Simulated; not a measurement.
# Ag3Zr, a composed functional: a self-consistent calculation at fixed positions

Program: an electronic-structure code (development build), plane waves with its own PAW datasets. The cell is a known structure type with other elements put in, at an estimated volume. It was generated, and needn't be a real material.

## Input

Lengths are in Å, energies in eV and positions fractional. Keys for the starting density, mixing and convergence are left out.

```yaml
crystal:
  lattice:
    - [4.253419, 0.0, 0.0]
    - [0.0, 4.253419, 0.0]
    - [0.0, 0.0, 4.253419]
  atoms:
    - { symbol: Ag, position: [0.0, 0.5, 0.5] }
    - { symbol: Ag, position: [0.5, 0.0, 0.5] }
    - { symbol: Ag, position: [0.5, 0.5, 0.0] }
    - { symbol: Zr, position: [0.0, 0.0, 0.0] }
kpoints:
  mp_grid: { grid: [4, 4, 4], shift: [0.0, 0.0, 0.0] }
magnetization:
  spin_polarized: false
scf:
  occupations: { method: fermi_dirac }
  lower_state_search: "off"
hamiltonian:
  pseudopotentials: { kind: paw }
  xc: { exchange: { rpw86: 0.45, b88: 0.55 }, correlation: pbe }
basis:
  ecutwfc: 420
```

## Result

- Free energy: -27072.7487 eV per cell, -6768.1872 eV per atom (its zero depends on the PAW datasets)
- Energy extrapolated to zero smearing: -27072.6784 eV per cell
- Valence electrons: 69
- k-points at the start of the run: 10
- Spin: not polarised

Electrons near each atom are the smooth valence density's integral over a sphere (radii in Å: Ag 1.40, Zr 1.40). The spheres may overlap, only waves up to 11 Å⁻¹ are summed, and the values aren't ionic charges.

| Atom | Electrons |
|---|---|
| Ag 1 | 18.14 |
| Ag 2 | 18.14 |
| Ag 3 | 18.14 |
| Zr 4 | 9.84 |

Long-wave Fourier components of the smooth valence density, as its integral over the cell times exp(-iG·r), in electrons:

| h k l | d, Å | Re | Im |
|---|---|---|---|
| 0 0 1 | 4.253 | -7.29 | 0.00 |
| 0 1 0 | 4.253 | -7.29 | 0.00 |
| 1 0 0 | 4.253 | -7.29 | 0.00 |
| 0 1 1 | 3.008 | -6.80 | 0.00 |
| 0 1 -1 | 3.008 | -6.80 | 0.00 |
| 1 0 1 | 3.008 | -6.80 | 0.00 |
| 1 0 -1 | 3.008 | -6.80 | 0.00 |
| 1 1 0 | 3.008 | -6.80 | 0.00 |
| 1 -1 0 | 3.008 | -6.80 | 0.00 |
| 1 1 1 | 2.456 | 36.3 | 0.00 |
| 1 1 -1 | 2.456 | 36.3 | 0.00 |
| 1 -1 1 | 2.456 | 36.3 | 0.00 |
| 1 -1 -1 | 2.456 | 36.3 | 0.00 |
| 0 0 2 | 2.127 | 30.7 | 0.00 |

This state isn't known to be the ground state.
